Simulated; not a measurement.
# Ir4Mo2, r2SCAN: a self-consistent calculation at fixed positions

Program: an electronic-structure code (development build), plane waves with its own PAW datasets. The cell is a known structure type with other elements put in, then strained and with its atoms displaced. It was generated, and needn't be a real material.

## Input

Lengths are in Å, energies in eV and positions fractional. Keys for the starting density, mixing and convergence are left out.

```yaml
crystal:
  lattice:
    - [-0.108799, 3.323774, 3.40299]
    - [3.348604, -0.118781, 3.412972]
    - [3.344299, 3.329451, -0.114476]
  atoms:
    - { symbol: Ir, position: [0.597394, 0.666726, 0.618506] }
    - { symbol: Ir, position: [0.134292, 0.64035, 0.652414] }
    - { symbol: Ir, position: [0.616169, 0.65397, 0.157328] }
    - { symbol: Ir, position: [0.685699, 0.133095, 0.581635] }
    - { symbol: Mo, position: [0.966241, 0.079154, 0.007559] }
    - { symbol: Mo, position: [0.226683, 0.254049, 0.230757] }
kpoints:
  mp_grid: { grid: [5, 5, 5], shift: [0.5, 0.0, 0.0] }
magnetization:
  spin_polarized: false
scf:
  occupations: { method: fermi_dirac, width: 0.1034 }
  lower_state_search: "off"
hamiltonian:
  pseudopotentials: { kind: paw }
  xc: r2scan
basis:
  ecutwfc: 500
```

## Result

- Free energy: -57723.8635 eV per cell, -9620.6439 eV per atom (its zero depends on the PAW datasets)
- Energy extrapolated to zero smearing: -57723.7810 eV per cell
- Valence electrons: 96
- k-points at the start of the run: 63
- Spin: not polarised

Electrons near each atom are the smooth valence density's integral over a sphere (radii in Å: Ir 1.40, Mo 1.40). The spheres may overlap, only waves up to 11 Å⁻¹ are summed, and the values aren't ionic charges.

| Atom | Electrons |
|---|---|
| Ir 1 | 17.41 |
| Ir 2 | 17.22 |
| Ir 3 | 17.24 |
| Ir 4 | 17.17 |
| Mo 5 | 12.97 |
| Mo 6 | 13.03 |

Long-wave Fourier components of the smooth valence density, as its integral over the cell times exp(-iG·r), in electrons:

| h k l | d, Å | Re | Im |
|---|---|---|---|
| 0 1 0 | 3.996 | -4.44 | 6.78 |
| 0 0 1 | 3.987 | -9.23 | 4.02 |
| 1 0 0 | 3.980 | -4.98 | 9.89 |
| 1 1 1 | 3.814 | -15.8 | -3.49 |
| 1 1 0 | 3.462 | 3.76 | -4.66 |
| 0 1 1 | 3.398 | -4.91 | -5.84 |
| 1 0 1 | 3.383 | 5.53 | -0.98 |
| 0 1 -1 | 2.466 | 11.5 | -2.95 |
| 1 0 -1 | 2.464 | 10.4 | -5.05 |
| 1 -1 0 | 2.439 | 9.84 | 12.4 |
| 1 2 1 | 2.388 | 8.27 | -5.95 |
| 2 1 1 | 2.376 | 10.0 | -2.54 |
| 1 1 2 | 2.357 | 10.5 | 1.07 |
| 1 1 -1 | 2.113 | 10.6 | -15.7 |

This state isn't known to be the ground state.
